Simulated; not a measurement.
# Ba2Ir4O4, PBE +U: a self-consistent calculation at fixed positions

Program: an electronic-structure code (development build), plane waves with its own PAW datasets. The cell is a known structure type with other elements put in, at an estimated volume. It was generated, and needn't be a real material.

## Input

Lengths are in Å, energies in eV and positions fractional. Keys for the starting density, mixing and convergence are left out.

```yaml
crystal:
  lattice:
    - [0.0, 5.74281487, 0.0]
    - [5.74281487, 0.0, 0.0]
    - [2.87140793, 2.87140793, -5.05030459]
  atoms:
    - { symbol: Ba, position: [0.875, 0.125, 0.75] }
    - { symbol: Ba, position: [0.125, 0.875, 0.25] }
    - { symbol: Ir, position: [0.5, 0.5, 0.0], spin: 1.0 }
    - { symbol: Ir, position: [0.5, 0.0, 0.5], spin: -1.0 }
    - { symbol: Ir, position: [0.0, 0.5, 0.0], spin: 1.0 }
    - { symbol: Ir, position: [0.5, 0.5, 0.5], spin: -1.0 }
    - { symbol: O, position: [0.385, 0.135, 0.73] }
    - { symbol: O, position: [0.135, 0.385, 0.23] }
    - { symbol: O, position: [0.615, 0.865, 0.27] }
    - { symbol: O, position: [0.865, 0.615, 0.77] }
kpoints:
  mp_grid: { grid: [4, 4, 4], shift: [0.0, 0.0, 0.5] }
magnetization:
  spin_polarized: true
scf:
  occupations: { method: fermi_dirac }
hamiltonian:
  pseudopotentials: { kind: paw }
  xc: pbe
  hubbard:
    projectors: all-electron-ortho-atomic
    sites:
      - { species: Ir, l: d, u_eff: 0.69 }
      - { species: O, l: p, u_eff: 3.06 }
    double_counting: amf
basis:
  ecutwfc: 420
```

## Result

- Free energy: -61907.1252 eV per cell, -6190.7125 eV per atom (its zero depends on the PAW datasets)
- Energy extrapolated to zero smearing: -61907.0089 eV per cell
- Valence electrons: 112
- k-points at the start of the run: 17
- Spin: collinear, with every site's spin moment under 0.01 μB

Electrons near each atom are the smooth valence density's integral over a sphere (radii in Å: Ba 1.40, Ir 1.40, O 0.95). The spheres may overlap, only waves up to 11 Å⁻¹ are summed, and the values aren't ionic charges.

| Atom | Electrons |
|---|---|
| Ba 1 | 7.44 |
| Ba 2 | 7.44 |
| Ir 3 | 16.44 |
| Ir 4 | 16.44 |
| Ir 5 | 16.44 |
| Ir 6 | 16.44 |
| O 7 | 5.89 |
| O 8 | 5.89 |
| O 9 | 5.89 |
| O 10 | 5.89 |

Long-wave Fourier components of the smooth valence density, as its integral over the cell times exp(-iG·r), in electrons:

| h k l | d, Å | Re | Im |
|---|---|---|---|
| 0 1 0 | 4.992 | -19.5 | 0.00 |
| 0 1 1 | 4.992 | -19.5 | 0.00 |
| 1 0 0 | 4.992 | -19.5 | 0.00 |
| 1 0 1 | 4.992 | 19.5 | 0.00 |
| 1 1 0 | 3.165 | -10.4 | 0.00 |
| 1 1 2 | 3.165 | 10.4 | 0.00 |
| 1 -1 1 | 3.165 | 10.4 | 0.00 |
| 1 -1 -1 | 3.165 | -10.4 | 0.00 |
| 0 1 -1 | 2.905 | -25.7 | 0.00 |
| 1 0 -1 | 2.905 | 25.7 | 0.00 |
| 0 1 2 | 2.905 | -25.7 | 0.00 |
| 1 0 2 | 2.905 | -25.7 | 0.00 |
| 0 2 1 | 2.871 | 23.0 | 0.00 |
| 2 0 1 | 2.871 | -23.0 | 0.00 |

This state isn't known to be the ground state.
